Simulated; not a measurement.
# Ir4Au4, PBE with spin-orbit coupling: a self-consistent calculation at fixed positions

Program: an electronic-structure code (development build), plane waves with its own PAW datasets. The cell is a known structure type with other elements put in, at an estimated volume. It was generated, and needn't be a real material.

## Input

Lengths are in Å, energies in eV and positions fractional. Keys for the starting density, mixing and convergence are left out.

```yaml
crystal:
  lattice:
    - [3.70775055, 3.70775055, 0.0]
    - [0.0, 3.70775055, 4.85731502]
    - [3.70775055, 0.0, 4.85731502]
  atoms:
    - { symbol: Ir, position: [0.1, 0.9, 0.4], spin: 1, spin_axis: [0.60676, 0.0, 0.79488] }
    - { symbol: Ir, position: [0.6, 0.4, 0.9], spin: -1, spin_axis: [0.60676, 0.0, 0.79488] }
    - { symbol: Ir, position: [0.4, 0.1, 0.6], spin: 1, spin_axis: [0.60676, 0.0, 0.79488] }
    - { symbol: Ir, position: [0.9, 0.6, 0.1], spin: -1, spin_axis: [0.60676, 0.0, 0.79488] }
    - { symbol: Au, position: [0.0, 0.0, 0.0] }
    - { symbol: Au, position: [0.5, 0.5, 0.5] }
    - { symbol: Au, position: [0.0, 0.5, 0.5] }
    - { symbol: Au, position: [0.5, 0.0, 0.0] }
kpoints:
  mp_grid: { grid: [4, 4, 4], shift: [0.0, 0.0, 0.0] }
magnetization:
  noncollinear: true
  spin_orbit: true
scf:
  occupations: { method: gaussian, width: 0.0153 }
hamiltonian:
  pseudopotentials: { kind: paw_fr }
  xc: pbe
basis:
  ecutwfc: 420
```

## Result

- Free energy: -100595.5488 eV per cell, -12574.4436 eV per atom (its zero depends on the PAW datasets)
- Energy extrapolated to zero smearing: -100595.5482 eV per cell
- Valence electrons: 144
- k-points at the start of the run: 36
- Spin: spinor wavefunctions, with every site's spin moment under 0.01 μB

Electrons near each atom are the smooth valence density's integral over a sphere (radii in Å: Ir 1.40, Au 1.40). The spheres may overlap, only waves up to 11 Å⁻¹ are summed, and the values aren't ionic charges.

| Atom | Electrons |
|---|---|
| Ir 1 | 16.40 |
| Ir 2 | 16.40 |
| Ir 3 | 16.40 |
| Ir 4 | 16.40 |
| Au 5 | 18.89 |
| Au 6 | 18.89 |
| Au 7 | 18.89 |
| Au 8 | 18.89 |

Long-wave Fourier components of the smooth valence density, as its integral over the cell times exp(-iG·r), in electrons:

| h k l | d, Å | Re | Im |
|---|---|---|---|
| 0 1 1 | 4.857 | 45.2 | 0.00 |
| 1 0 -1 | 2.947 | 0.00 | 37.1 |
| 1 1 2 | 2.947 | 0.00 | 37.1 |
| 1 2 1 | 2.947 | 0.00 | -37.1 |
| 1 -1 0 | 2.947 | 0.00 | -37.1 |
| 0 1 -1 | 2.622 | 6.49 | 0.00 |
| 2 1 1 | 2.622 | 6.49 | 0.00 |
| 0 2 2 | 2.429 | 11.8 | 0.00 |
| 0 0 2 | 2.307 | 43.6 | 0.00 |
| 0 2 0 | 2.307 | 43.6 | 0.00 |
| 2 0 0 | 2.307 | 43.6 | 0.00 |
| 2 2 2 | 2.307 | 43.6 | 0.00 |
| 1 2 3 | 2.032 | 0.00 | -13.3 |
| 1 3 2 | 2.032 | 0.00 | 13.3 |

This state isn't known to be the ground state.
